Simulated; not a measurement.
# HoTm, PBE with spin-orbit coupling: a self-consistent calculation at fixed positions

Program: an electronic-structure code (development build), plane waves with its own PAW datasets. The cell is a known structure type with other elements put in, at an estimated volume. It was generated, and needn't be a real material.

## Input

Lengths are in Å, energies in eV and positions fractional. Keys for the starting density, mixing and convergence are left out.

```yaml
crystal:
  lattice:
    - [3.59032352, 0.0, 0.0]
    - [0.0, 3.59032352, 0.0]
    - [0.0, 0.0, 3.59032352]
  atoms:
    - { symbol: Ho, position: [0.5, 0.5, 0.5], spin: 4, spin_axis: [1.0, 0.0, 0.0] }
    - { symbol: Tm, position: [0.0, 0.0, 0.0], spin: 2, spin_axis: [1.0, 0.0, 0.0] }
kpoints:
  mp_grid: { grid: [5, 5, 5], shift: [0.0, 0.0, 0.0] }
magnetization:
  noncollinear: true
  spin_orbit: true
scf:
  occupations: { method: fermi_dirac }
hamiltonian:
  pseudopotentials: { kind: paw_fr }
  xc: pbe
basis:
  ecutwfc: 420
```

## Result

- Free energy: -24258.3693 eV per cell, -12129.1846 eV per atom (its zero depends on the PAW datasets)
- Energy extrapolated to zero smearing: -24258.2165 eV per cell
- Valence electrons: 44
- k-points at the start of the run: 125 (the crystal's symmetry wasn't imposed)
- Spin: spinor wavefunctions
- Total spin moment of the cell: about (4.1, 0.0, 0.0) μB

Electrons near each atom are the smooth valence density's integral over a sphere (radii in Å: Ho 1.40, Tm 1.40). The spheres may overlap, only waves up to 11 Å⁻¹ are summed, and the values aren't ionic charges. The spin moments are the program's own, under a smooth weight round each atom that overlaps its neighbours', so an atom can show some of a neighbour's spin and they needn't add up to the total.

| Atom | Electrons | Spin moment (x, y, z), μB |
|---|---|---|
| Ho 1 | 19.22 | 3.19, 0.00, 0.00 |
| Tm 2 | 21.10 | 0.81, 0.00, 0.00 |

Long-wave Fourier components of the smooth valence density, as its integral over the cell times exp(-iG·r), in electrons:

| h k l | d, Å | Re | Im |
|---|---|---|---|
| 0 0 1 | 3.590 | 2.18 | 0.00 |
| 0 1 0 | 3.590 | 2.18 | 0.00 |
| 1 0 0 | 3.590 | 2.18 | 0.00 |
| 0 1 1 | 2.539 | 26.0 | 0.00 |
| 0 1 -1 | 2.539 | 26.0 | 0.00 |
| 1 0 1 | 2.539 | 26.0 | 0.00 |
| 1 0 -1 | 2.539 | 26.0 | 0.00 |
| 1 1 0 | 2.539 | 26.0 | 0.00 |
| 1 -1 0 | 2.539 | 26.0 | 0.00 |
| 1 1 1 | 2.073 | 2.24 | 0.00 |
| 1 1 -1 | 2.073 | 2.25 | 0.00 |
| 1 -1 1 | 2.073 | 2.25 | 0.00 |
| 1 -1 -1 | 2.073 | 2.24 | 0.00 |
| 0 0 2 | 1.795 | 18.6 | 0.00 |

A later search on this cell and these settings reached a state 6.4 meV per atom lower, so the state above isn't the ground state. An open f shell has many self-consistent states, and a run often ends in a higher one.
